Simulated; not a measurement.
# Bi2Se2Te, a composed functional: a self-consistent calculation at fixed positions

Program: an electronic-structure code (development build), plane waves with its own PAW datasets. The cell matches entry 9004849 of the Crystallography Open Database, at 0.972 times its volume per atom.

## Input

Lengths are in Å, energies in eV and positions fractional. Keys for the starting density, mixing and convergence are left out.

```yaml
crystal:
  lattice:
    - [4.143099, 0.0, 0.0]
    - [-2.071549, 3.588034, 0.0]
    - [-2.071549, 1.196011, 9.619685]
  atoms:
    - { symbol: Bi, position: [0.39806, 0.60194, 0.19418] }
    - { symbol: Bi, position: [0.60194, 0.39806, 0.80582] }
    - { symbol: Se, position: [0.2116, 0.7884, 0.6348] }
    - { symbol: Se, position: [0.7884, 0.2116, 0.3652] }
    - { symbol: Te, position: [0.0, 0.0, 0.0] }
kpoints:
  mp_grid: { grid: [4, 4, 1], shift: [0, 0, 0] }
magnetization:
  spin_polarized: false
scf:
  occupations: { method: fermi_dirac, width: 0.1051 }
hamiltonian:
  pseudopotentials: { kind: paw }
  xc:
    exchange: pbe
    correlation: pbe
    exx: { coeff: 0.274, omega: 0.259 }
basis:
  ecutwfc: 420
```

## Result

The hybrid ran on the mesh above. Its free energy and density were then corrected to a 5×5×2 mesh, by adding the change that a PBE run showed between the two meshes.

- Free energy: -42728.3138 eV per cell, -8545.6628 eV per atom (its zero depends on the PAW datasets)
- Valence electrons: 78
- k-points at the start of the run: 7
- Spin: not polarised

Electrons near each atom are the smooth valence density's integral over a sphere (radii in Å: Bi 1.40, Se 1.40, Te 1.40). The spheres may overlap, only waves up to 11 Å⁻¹ are summed, and the values aren't ionic charges.

| Atom | Electrons |
|---|---|
| Bi 1 | 12.70 |
| Bi 2 | 12.70 |
| Se 3 | 14.87 |
| Se 4 | 14.87 |
| Te 5 | 14.28 |

Long-wave Fourier components of the smooth valence density, as its integral over the cell times exp(-iG·r), in electrons:

| h k l | d, Å | Re | Im |
|---|---|---|---|
| 0 0 1 | 9.620 | 4.21 | 0.00 |
| 0 0 2 | 4.810 | -7.77 | 0.00 |
| 0 1 0 | 3.561 | 1.73 | 0.00 |
| 1 -1 -1 | 3.561 | 1.73 | 0.00 |
| 1 0 0 | 3.561 | 1.73 | 0.00 |
| 1 -1 0 | 3.482 | -5.33 | 0.00 |
| 0 1 1 | 3.482 | -5.34 | 0.00 |
| 1 0 -1 | 3.482 | -5.34 | 0.00 |
| 0 1 -1 | 3.213 | 8.86 | 0.00 |
| 1 0 1 | 3.213 | 8.86 | 0.00 |
| 1 -1 -2 | 3.213 | 8.85 | 0.00 |
| 0 0 3 | 3.207 | 14.1 | 0.00 |
| 0 1 2 | 3.047 | 45.9 | 0.00 |
| 1 -1 1 | 3.047 | 45.9 | 0.00 |

This state isn't known to be the ground state.
